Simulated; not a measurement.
# In2GeTe3K2, PBE: a self-consistent calculation at fixed positions

Program: an electronic-structure code (development build), plane waves with its own PAW datasets. The cell is a crystal's, with a point defect. It was generated, and needn't be a real material.

## Input

Lengths are in Å, energies in eV and positions fractional. Keys for the starting density, mixing and convergence are left out.

```yaml
crystal:
  lattice:
    - [-4.056201, 4.116153, 3.542773]
    - [4.170127, -4.161441, 3.726333]
    - [4.092176, 4.197416, -3.594986]
  atoms:
    - { symbol: In, position: [0.743556, 0.242839, 0.499604] }
    - { symbol: In, position: [0.253688, 0.75266, 0.509192] }
    - { symbol: Ge, position: [0.693567, 0.186467, 0.86541] }
    - { symbol: Te, position: [0.202163, 0.346755, 0.534401] }
    - { symbol: Te, position: [0.324262, 0.812333, 0.134658] }
    - { symbol: Te, position: [0.833223, 0.690236, 0.49684] }
    - { symbol: K, position: [0.244265, 0.251813, 0.016807] }
    - { symbol: K, position: [0.736618, 0.722121, 0.995606] }
kpoints:
  mp_grid: { grid: [4, 3, 3], shift: [0.5, 0.5, 0.0] }
magnetization:
  spin_polarized: false
scf:
  occupations: { method: fermi_dirac }
  lower_state_search: "off"
hamiltonian:
  pseudopotentials: { kind: paw }
  xc: pbe
basis:
  ecutwfc: 420
```

## Result

- Free energy: -39508.6248 eV per cell, -4938.5781 eV per atom (its zero depends on the PAW datasets)
- Energy extrapolated to zero smearing: -39508.5387 eV per cell
- Valence electrons: 106
- k-points at the start of the run: 18
- Spin: not polarised

Electrons near each atom are the smooth valence density's integral over a sphere (radii in Å: In 1.40, Ge 1.40, Te 1.40, K 1.40). The spheres may overlap, only waves up to 11 Å⁻¹ are summed, and the values aren't ionic charges.

| Atom | Electrons |
|---|---|
| In 1 | 11.47 |
| In 2 | 11.52 |
| Ge 3 | 12.63 |
| Te 4 | 14.18 |
| Te 5 | 14.15 |
| Te 6 | 14.18 |
| K 7 | 7.85 |
| K 8 | 7.86 |

Long-wave Fourier components of the smooth valence density, as its integral over the cell times exp(-iG·r), in electrons:

| h k l | d, Å | Re | Im |
|---|---|---|---|
| 0 0 1 | 5.885 | -16.9 | 1.77 |
| 1 -1 0 | 5.833 | -16.3 | 1.47 |
| 0 1 0 | 5.543 | -3.37 | 2.49 |
| 0 1 -1 | 5.505 | -1.83 | 0.79 |
| 1 0 0 | 5.437 | -0.69 | -1.68 |
| 1 0 -1 | 5.372 | -2.09 | -1.35 |
| 1 -1 1 | 4.156 | -0.16 | 1.44 |
| 1 -1 -1 | 4.130 | 3.54 | -0.03 |
| 1 1 -1 | 3.633 | 14.4 | -6.93 |
| 0 1 1 | 3.336 | 28.0 | -2.44 |
| 1 -2 0 | 3.333 | -30.0 | -1.85 |
| 1 -2 1 | 3.331 | 27.8 | -0.05 |
| 1 0 1 | 3.320 | -25.1 | 2.23 |
| 0 1 -2 | 3.312 | -24.7 | -0.42 |

This state isn't known to be the ground state.
